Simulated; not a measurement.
# Tl2O6B2, revPBE0: a self-consistent calculation at fixed positions

Program: an electronic-structure code (development build), plane waves with its own PAW datasets. The cell is a known structure type with other elements put in, then strained and with its atoms displaced. It was generated, and needn't be a real material.

## Input

Lengths are in Å, energies in eV and positions fractional. Keys for the starting density, mixing and convergence are left out.

```yaml
crystal:
  lattice:
    - [2.371582, 4.397057, -0.053246]
    - [-2.417661, 4.42366, -0.103177]
    - [-2.349011, 1.387032, 5.331353]
  atoms:
    - { symbol: Tl, position: [0.995093, 0.007964, 0.992285] }
    - { symbol: Tl, position: [0.507951, 0.009172, 0.505331] }
    - { symbol: O, position: [0.969276, 0.807238, 0.753438] }
    - { symbol: O, position: [0.2466, 0.211744, 0.74573] }
    - { symbol: O, position: [0.528904, 0.507395, 0.751303] }
    - { symbol: O, position: [0.033991, 0.217181, 0.24521] }
    - { symbol: O, position: [0.755593, 0.78592, 0.261646] }
    - { symbol: O, position: [0.4728, 0.492197, 0.246753] }
    - { symbol: B, position: [0.239152, 0.50068, 0.748961] }
    - { symbol: B, position: [0.742781, 0.482952, 0.250819] }
kpoints:
  mp_grid: { grid: [3, 3, 2], shift: [0, 0, 0] }
magnetization:
  spin_polarized: false
scf:
  occupations: { method: fermi_dirac }
hamiltonian:
  pseudopotentials: { kind: paw }
  xc: revpbe0
basis:
  ecutwfc: 420
```

## Result

The hybrid ran on the mesh above. Its free energy and density were then corrected to a 5×5×4 mesh, by adding the change that a revPBE run showed between the two meshes.

- Free energy: -26627.3906 eV per cell, -2662.7391 eV per atom (its zero depends on the PAW datasets)
- Valence electrons: 68
- k-points at the start of the run: 10
- Spin: not polarised

Electrons near each atom are the smooth valence density's integral over a sphere (radii in Å: Tl 1.40, O 0.95, B 1.15). The spheres may overlap, only waves up to 11 Å⁻¹ are summed, and the values aren't ionic charges.

| Atom | Electrons |
|---|---|
| Tl 1 | 11.31 |
| Tl 2 | 11.30 |
| O 3 | 5.91 |
| O 4 | 5.86 |
| O 5 | 5.82 |
| O 6 | 5.91 |
| O 7 | 5.74 |
| O 8 | 5.94 |
| B 9 | 4.59 |
| B 10 | 5.00 |

Long-wave Fourier components of the smooth valence density, as its integral over the cell times exp(-iG·r), in electrons:

| h k l | d, Å | Re | Im |
|---|---|---|---|
| 0 0 1 | 5.379 | -0.14 | 0.79 |
| 1 1 0 | 4.291 | 1.18 | 0.68 |
| 1 0 0 | 4.056 | 0.24 | 0.71 |
| 0 1 1 | 4.054 | -0.67 | 1.31 |
| 1 1 1 | 3.812 | 9.09 | -0.46 |
| 0 1 0 | 3.798 | 8.68 | -1.27 |
| 1 0 -1 | 3.717 | 7.35 | -0.64 |
| 1 1 -1 | 3.030 | 21.4 | -1.57 |
| 1 0 1 | 2.907 | 21.0 | -0.17 |
| 0 1 2 | 2.869 | 18.2 | 0.03 |
| 0 0 2 | 2.689 | -14.9 | 0.38 |
| 0 1 -1 | 2.609 | 0.27 | -1.36 |
| 1 1 2 | 2.561 | -1.36 | 1.14 |
| 1 0 -2 | 2.556 | 0.71 | -0.45 |

This state isn't known to be the ground state.
